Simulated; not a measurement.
# Pb8O8Br4F12Cd2Sn2, a composed functional: a self-consistent calculation at fixed positions

Program: an electronic-structure code (development build), plane waves with its own PAW datasets. The cell is a stack of two films. It was generated, and needn't be a real material.

## Input

Lengths are in Å, energies in eV and positions fractional. Keys for the starting density, mixing and convergence are left out.

```yaml
crystal:
  lattice:
    - [5.495918, 0.001968, 0.036391]
    - [-1.408405, -8.253209, 0.169143]
    - [0.102373, -0.333771, 15.623157]
  atoms:
    - { symbol: Pb, position: [0.337755, 0.492012, 0.120718] }
    - { symbol: Pb, position: [0.927294, 0.657163, 0.276807] }
    - { symbol: Pb, position: [0.577324, 0.878069, 0.412424] }
    - { symbol: Pb, position: [0.169143, 0.073174, 0.567513] }
    - { symbol: Pb, position: [0.153829, 0.001311, 0.084812] }
    - { symbol: Pb, position: [0.721841, 0.23192, 0.236331] }
    - { symbol: Pb, position: [0.320666, 0.455041, 0.380051] }
    - { symbol: Pb, position: [0.9648, 0.649642, 0.536519] }
    - { symbol: O, position: [0.983685, 0.245252, 0.104227] }
    - { symbol: O, position: [0.614447, 0.452647, 0.264433] }
    - { symbol: O, position: [0.227413, 0.675738, 0.390298] }
    - { symbol: O, position: [0.812979, 0.873418, 0.563975] }
    - { symbol: O, position: [0.509173, 0.243731, 0.101465] }
    - { symbol: O, position: [0.088914, 0.44592, 0.248914] }
    - { symbol: O, position: [0.672344, 0.672291, 0.407629] }
    - { symbol: O, position: [0.332001, 0.866804, 0.555867] }
    - { symbol: Br, position: [0.92674, 0.629472, 0.044792] }
    - { symbol: Br, position: [0.556645, 0.837471, 0.179002] }
    - { symbol: Br, position: [0.158686, 0.053493, 0.33244] }
    - { symbol: Br, position: [0.746334, 0.26406, 0.475979] }
    - { symbol: F, position: [0.304141, 0.654488, 0.659357] }
    - { symbol: F, position: [0.80266, 0.124126, 0.837379] }
    - { symbol: F, position: [0.196581, 0.929666, 0.752853] }
    - { symbol: F, position: [0.725569, 0.398415, 0.941464] }
    - { symbol: F, position: [0.710861, 0.83351, 0.72668] }
    - { symbol: F, position: [0.185203, 0.313828, 0.90029] }
    - { symbol: F, position: [0.462229, 0.458413, 0.775004] }
    - { symbol: F, position: [0.997122, 0.935052, 0.946472] }
    - { symbol: F, position: [0.60524, 0.162464, 0.673763] }
    - { symbol: F, position: [0.065246, 0.643426, 0.845957] }
    - { symbol: F, position: [0.078558, 0.265732, 0.711477] }
    - { symbol: F, position: [0.558815, 0.744365, 0.869492] }
    - { symbol: Cd, position: [0.894251, 0.561385, 0.725867] }
    - { symbol: Cd, position: [0.412954, 0.014434, 0.893789] }
    - { symbol: Sn, position: [0.896558, 0.048687, 0.723735] }
    - { symbol: Sn, position: [0.37908, 0.507943, 0.883734] }
kpoints:
  mp_grid: { grid: [4, 3, 2], shift: [0.5, 0.0, 0.0] }
magnetization:
  spin_polarized: false
scf:
  occupations: { method: fermi_dirac, width: 0.0259 }
  lower_state_search: "off"
hamiltonian:
  pseudopotentials: { kind: paw }
  xc: { exchange: r2scan, correlation: pbe }
basis:
  ecutwfc: 500
```

## Result

- Free energy: -149389.4467 eV per cell, -4149.7069 eV per atom (its zero depends on the PAW datasets)
- Energy extrapolated to zero smearing: -149389.4293 eV per cell
- Valence electrons: 340
- k-points at the start of the run: 12
- Spin: not polarised

Electrons near each atom are the smooth valence density's integral over a sphere (radii in Å: Pb 1.40, O 0.95, Br 1.40, F 0.96, Cd 1.40, Sn 1.40). The spheres may overlap, only waves up to 11 Å⁻¹ are summed, and the values aren't ionic charges.

| Atom | Electrons |
|---|---|
| Pb 1 | 11.76 |
| Pb 2 | 11.93 |
| Pb 3 | 12.11 |
| Pb 4 | 11.96 |
| Pb 5 | 11.74 |
| Pb 6 | 11.89 |
| Pb 7 | 12.01 |
| Pb 8 | 11.81 |
| O 9 | 5.41 |
| O 10 | 5.68 |
| O 11 | 5.69 |
| O 12 | 5.53 |
| O 13 | 5.42 |
| O 14 | 5.64 |
| O 15 | 5.75 |
| O 16 | 5.52 |
| Br 17 | 6.04 |
| Br 18 | 6.10 |
| Br 19 | 6.05 |
| Br 20 | 6.05 |
| F 21 | 6.62 |
| F 22 | 6.74 |
| F 23 | 6.68 |
| F 24 | 6.61 |
| F 25 | 6.75 |
| F 26 | 6.80 |
| F 27 | 6.81 |
| F 28 | 6.65 |
| F 29 | 6.69 |
| F 30 | 6.68 |
| F 31 | 6.76 |
| F 32 | 6.69 |
| Cd 33 | 18.30 |
| Cd 34 | 18.21 |
| Sn 35 | 12.57 |
| Sn 36 | 12.71 |

Long-wave Fourier components of the smooth valence density, as its integral over the cell times exp(-iG·r), in electrons:

| h k l | d, Å | Re | Im |
|---|---|---|---|
| 0 0 1 | 15.611 | 3.96 | 31.5 |
| 0 1 0 | 8.247 | -7.13 | 14.1 |
| 0 0 2 | 7.806 | -33.6 | 19.8 |
| 0 1 1 | 7.425 | -11.3 | -3.53 |
| 0 1 -1 | 7.166 | 5.79 | -49.7 |
| 0 1 2 | 5.795 | 10.2 | -4.16 |
| 0 1 -2 | 5.551 | 37.8 | 22.7 |
| 1 0 0 | 5.416 | 13.3 | -7.49 |
| 0 0 3 | 5.204 | -10.6 | -5.64 |
| 1 0 1 | 5.149 | -12.7 | -0.81 |
| 1 0 -1 | 5.085 | -10.9 | -27.3 |
| 1 -1 0 | 4.926 | -0.50 | -6.04 |
| 1 -1 -1 | 4.707 | 5.38 | -6.03 |
| 1 -1 1 | 4.688 | 6.40 | -3.93 |

This state isn't known to be the ground state.
